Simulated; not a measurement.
# Ag2Al2O4, LDA with spin-orbit coupling: a self-consistent calculation at fixed positions

Program: an electronic-structure code (development build), plane waves with its own PAW datasets. The cell is strained, with displaced atoms. It was generated, and needn't be a real material.

## Input

Lengths are in Å, energies in eV and positions fractional. Keys for the starting density, mixing and convergence are left out.

```yaml
crystal:
  lattice:
    - [2.871645, -0.0136, -0.093712]
    - [-1.4476, 2.600161, 0.046626]
    - [-0.368209, -0.001044, 11.216344]
  atoms:
    - { symbol: Ag, position: [0.316991, 0.665875, 0.24934] }
    - { symbol: Ag, position: [0.672173, 0.348111, 0.743439] }
    - { symbol: Al, position: [0.010289, 0.002918, 0.000809] }
    - { symbol: Al, position: [0.015364, 0.994013, 0.502639] }
    - { symbol: O, position: [0.318626, 0.649719, 0.072095] }
    - { symbol: O, position: [0.689964, 0.339606, 0.578276] }
    - { symbol: O, position: [0.30644, 0.676802, 0.420294] }
    - { symbol: O, position: [0.641869, 0.332881, 0.919421] }
kpoints:
  mp_grid: { grid: [7, 7, 2], shift: [0.0, 0.5, 0.5] }
magnetization:
  noncollinear: true
  spin_orbit: true
scf:
  occupations: { method: gaussian, width: 0.1048 }
hamiltonian:
  pseudopotentials: { kind: paw_fr }
  xc: lda
basis:
  ecutwfc: 420
```

## Result

- Free energy: -18172.9705 eV per cell, -2271.6213 eV per atom (its zero depends on the PAW datasets)
- Energy extrapolated to zero smearing: -18172.9705 eV per cell
- Valence electrons: 68
- k-points at the start of the run: 49
- Spin: spinor wavefunctions, with every site's spin moment under 0.01 μB

Electrons near each atom are the smooth valence density's integral over a sphere (radii in Å: Ag 1.40, Al 1.40, O 0.95). The spheres may overlap, only waves up to 11 Å⁻¹ are summed, and the values aren't ionic charges.

| Atom | Electrons |
|---|---|
| Ag 1 | 18.51 |
| Ag 2 | 18.64 |
| Al 3 | 4.05 |
| Al 4 | 3.93 |
| O 5 | 5.89 |
| O 6 | 5.93 |
| O 7 | 5.87 |
| O 8 | 5.85 |

Long-wave Fourier components of the smooth valence density, as the integral over the cell of the density times exp(-iG·r), in electrons:

| h k l | d, Å | Re | Im |
|---|---|---|---|
| 0 0 1 | 11.198 | -0.58 | 0.25 |
| 0 0 2 | 5.599 | -17.2 | -1.15 |
| 0 0 3 | 3.733 | 2.10 | 0.23 |
| 0 0 4 | 2.800 | 18.4 | 1.83 |
| 0 1 0 | 2.593 | -20.0 | 0.50 |
| 0 1 -1 | 2.527 | -24.8 | 0.99 |
| 0 1 1 | 2.526 | 24.4 | -0.77 |
| 1 -1 0 | 2.519 | -19.3 | -1.47 |
| 1 0 0 | 2.499 | -16.1 | -0.91 |
| 1 -1 -1 | 2.488 | -22.8 | -1.16 |
| 1 0 -1 | 2.470 | 24.5 | 0.19 |
| 1 -1 1 | 2.428 | 25.3 | 2.37 |
| 1 0 1 | 2.410 | -25.8 | -2.06 |
| 0 1 -2 | 2.354 | 7.71 | -1.27 |

This state isn't known to be the ground state.
